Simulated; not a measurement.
# MgO4, a composed functional: a self-consistent calculation at fixed positions

Program: an electronic-structure code (development build), plane waves with its own PAW datasets. The system is an isolated atom, molecule or cluster in a periodic box.

## Input

Lengths are in Å, energies in eV and positions fractional. Keys for the starting density, mixing and convergence are left out.

```yaml
crystal:
  lattice:
    - [11.979782, 0.0, 0.0]
    - [0.0, 11.979782, 0.0]
    - [0.0, 0.0, 11.979782]
  atoms:
    - { symbol: Mg, position: [0.5, 0.5, 0.5] }
    - { symbol: O, position: [0.593216859, 0.593216859, 0.593216859] }
    - { symbol: O, position: [0.593216859, 0.406783141, 0.406783141] }
    - { symbol: O, position: [0.406783141, 0.593216859, 0.406783141] }
    - { symbol: O, position: [0.406783141, 0.406783141, 0.593216859] }
kpoints:
  mp_grid: { grid: [1, 1, 1], shift: [0.0, 0.0, 0.0] }
magnetization:
  spin_polarized: false
scf:
  occupations: { method: fermi_dirac }
  lower_state_search: "off"
hamiltonian:
  pseudopotentials: { kind: paw }
  xc: { exchange: r2scan, correlation: pbe }
basis:
  ecutwfc: 500
```

## Result

- Free energy: -4179.9492 eV per cell, -835.9898 eV per atom (its zero depends on the PAW datasets)
- Energy extrapolated to zero smearing: -4179.6035 eV per cell
- Valence electrons: 34
- k-points at the start of the run: 1
- Spin: not polarised

Electrons near each atom are the smooth valence density's integral over a sphere (radii in Å: Mg 1.40, O 0.95). The spheres may overlap, only waves up to 11 Å⁻¹ are summed, and the values aren't ionic charges.

| Atom | Electrons |
|---|---|
| Mg 1 | 9.98 |
| O 2 | 5.24 |
| O 3 | 5.24 |
| O 4 | 5.24 |
| O 5 | 5.24 |

Long-wave Fourier components of the smooth valence density, as its integral over the cell times exp(-iG·r), in electrons:

| h k l | d, Å | Re | Im |
|---|---|---|---|
| 0 0 1 | 11.980 | -29.2 | 0.00 |
| 0 1 0 | 11.980 | -29.2 | 0.00 |
| 1 0 0 | 11.980 | -29.2 | 0.00 |
| 0 1 1 | 8.471 | 25.2 | 0.00 |
| 0 1 -1 | 8.471 | 25.2 | 0.00 |
| 1 0 1 | 8.471 | 25.2 | 0.00 |
| 1 0 -1 | 8.471 | 25.2 | 0.00 |
| 1 1 0 | 8.471 | 25.2 | 0.00 |
| 1 -1 0 | 8.471 | 25.2 | 0.00 |
| 1 1 1 | 6.917 | -22.0 | -3.93 |
| 1 1 -1 | 6.917 | -22.0 | 3.93 |
| 1 -1 1 | 6.917 | -22.0 | 3.93 |
| 1 -1 -1 | 6.917 | -22.0 | -3.93 |
| 0 0 2 | 5.990 | 17.3 | 0.00 |

This state isn't known to be the ground state.
